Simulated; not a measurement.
# I2As2Zn, HSE06: a self-consistent calculation at fixed positions

Program: an electronic-structure code (development build), plane waves with its own PAW datasets. The cell is a known structure type with other elements put in, at an estimated volume. It was generated, and needn't be a real material.

## Input

Lengths are in Å, energies in eV and positions fractional. Keys for the starting density, mixing and convergence are left out.

```yaml
crystal:
  lattice:
    - [4.957839, 0.0, 0.0]
    - [-2.47892, 4.293617, 0.0]
    - [0.0, 0.0, 7.948992]
  atoms:
    - { symbol: I, position: [0.3333, 0.6667, 0.36944] }
    - { symbol: I, position: [0.6667, 0.3333, 0.63056] }
    - { symbol: As, position: [0.3333, 0.6667, 0.76793] }
    - { symbol: As, position: [0.6667, 0.3333, 0.23207] }
    - { symbol: Zn, position: [0.0, 0.0, 0.0] }
kpoints:
  mp_grid: { grid: [3, 3, 1], shift: [0, 0, 0] }
magnetization:
  spin_polarized: false
scf:
  occupations: { method: fermi_dirac }
hamiltonian:
  pseudopotentials: { kind: paw }
  xc: hse06
basis:
  ecutwfc: 420
```

## Result

The hybrid ran on the mesh above. Its free energy and density were then corrected to a 4×4×3 mesh, by adding the change that a PBE run showed between the two meshes.

- Free energy: -28063.4118 eV per cell, -5612.6824 eV per atom (its zero depends on the PAW datasets)
- Valence electrons: 76
- k-points at the start of the run: 4
- Spin: not polarised

Electrons near each atom are the smooth valence density's integral over a sphere (radii in Å: I 1.40, As 1.40, Zn 1.40). The spheres may overlap, only waves up to 11 Å⁻¹ are summed, and the values aren't ionic charges.

| Atom | Electrons |
|---|---|
| I 1 | 14.96 |
| I 2 | 14.96 |
| As 3 | 13.49 |
| As 4 | 13.49 |
| Zn 5 | 10.71 |

Long-wave Fourier components of the smooth valence density, as its integral over the cell times exp(-iG·r), in electrons:

| h k l | d, Å | Re | Im |
|---|---|---|---|
| 0 0 1 | 7.949 | -6.82 | 0.00 |
| 0 1 0 | 4.294 | -15.0 | 0.00 |
| 1 0 0 | 4.294 | -15.0 | 0.00 |
| 1 -1 0 | 4.294 | -15.0 | 0.00 |
| 0 0 2 | 3.974 | -14.7 | 0.00 |
| 0 1 1 | 3.778 | 11.8 | 0.00 |
| 0 1 -1 | 3.778 | 20.5 | 0.00 |
| 1 0 1 | 3.778 | 20.5 | 0.00 |
| 1 0 -1 | 3.778 | 11.8 | 0.00 |
| 1 -1 1 | 3.778 | 11.9 | 0.00 |
| 1 -1 -1 | 3.778 | 20.5 | 0.00 |
| 0 1 2 | 2.917 | -2.24 | 0.00 |
| 0 1 -2 | 2.917 | 39.1 | 0.00 |
| 1 0 2 | 2.917 | 39.1 | 0.00 |

This state isn't known to be the ground state.
